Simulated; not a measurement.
# SHf, a composed functional: a self-consistent calculation at fixed positions

Program: an electronic-structure code (development build), plane waves with its own PAW datasets. The cell is a known structure type with other elements put in, at an estimated volume, with no exact symmetry. It was generated, and needn't be a real material.

## Input

Lengths are in Å, energies in eV and positions fractional. Keys for the starting density, mixing and convergence are left out.

```yaml
crystal:
  lattice:
    - [-0.00709584, 2.65505599, 2.65608719]
    - [2.65761256, 0.00192789, 2.64706246]
    - [2.67553449, 2.66395418, -0.01599503]
  atoms:
    - { symbol: S, position: [0.999627, 0.022348, 0.003508] }
    - { symbol: Hf, position: [0.495389, 0.517554, 0.452054] }
kpoints:
  mp_grid: { grid: [6, 6, 6], shift: [0.0, 0.5, 0.0] }
magnetization:
  spin_polarized: false
scf:
  occupations: { method: cold, width: 0.1056 }
  lower_state_search: "off"
hamiltonian:
  pseudopotentials: { kind: paw }
  xc: { exchange: { rpbe: 0.51, pbe: 0.49 }, correlation: pbesol }
basis:
  ecutwfc: 420
```

## Result

- Free energy: -16650.3103 eV per cell, -8325.1552 eV per atom (its zero depends on the PAW datasets)
- Energy extrapolated to zero smearing: -16650.3101 eV per cell
- Valence electrons: 32
- k-points at the start of the run: 108
- Spin: not polarised

Electrons near each atom are the smooth valence density's integral over a sphere (radii in Å: S 1.32, Hf 1.40). The spheres may overlap, only waves up to 11 Å⁻¹ are summed, and the values aren't ionic charges.

| Atom | Electrons |
|---|---|
| S 1 | 5.62 |
| Hf 2 | 24.00 |

Long-wave Fourier components of the smooth valence density, as its integral over the cell times exp(-iG·r), in electrons:

| h k l | d, Å | Re | Im |
|---|---|---|---|
| 0 0 1 | 3.091 | -14.1 | -5.37 |
| 1 0 0 | 3.077 | -14.9 | -0.51 |
| 1 1 1 | 3.067 | -14.5 | -4.35 |
| 0 1 0 | 3.064 | -14.8 | 1.55 |
| 0 1 1 | 2.670 | 17.7 | 2.71 |
| 1 1 0 | 2.659 | 17.9 | -1.58 |
| 1 0 1 | 2.659 | 17.1 | 5.14 |
| 1 0 -1 | 1.893 | 11.6 | -3.02 |
| 1 1 2 | 1.888 | 10.4 | 5.49 |
| 0 1 -1 | 1.883 | 10.9 | -4.57 |
| 1 -1 0 | 1.880 | 11.7 | 1.64 |
| 2 1 1 | 1.878 | 11.5 | 2.65 |
| 1 2 1 | 1.875 | 11.7 | 1.04 |
| 0 1 2 | 1.615 | -7.82 | -4.24 |

This state isn't known to be the ground state.
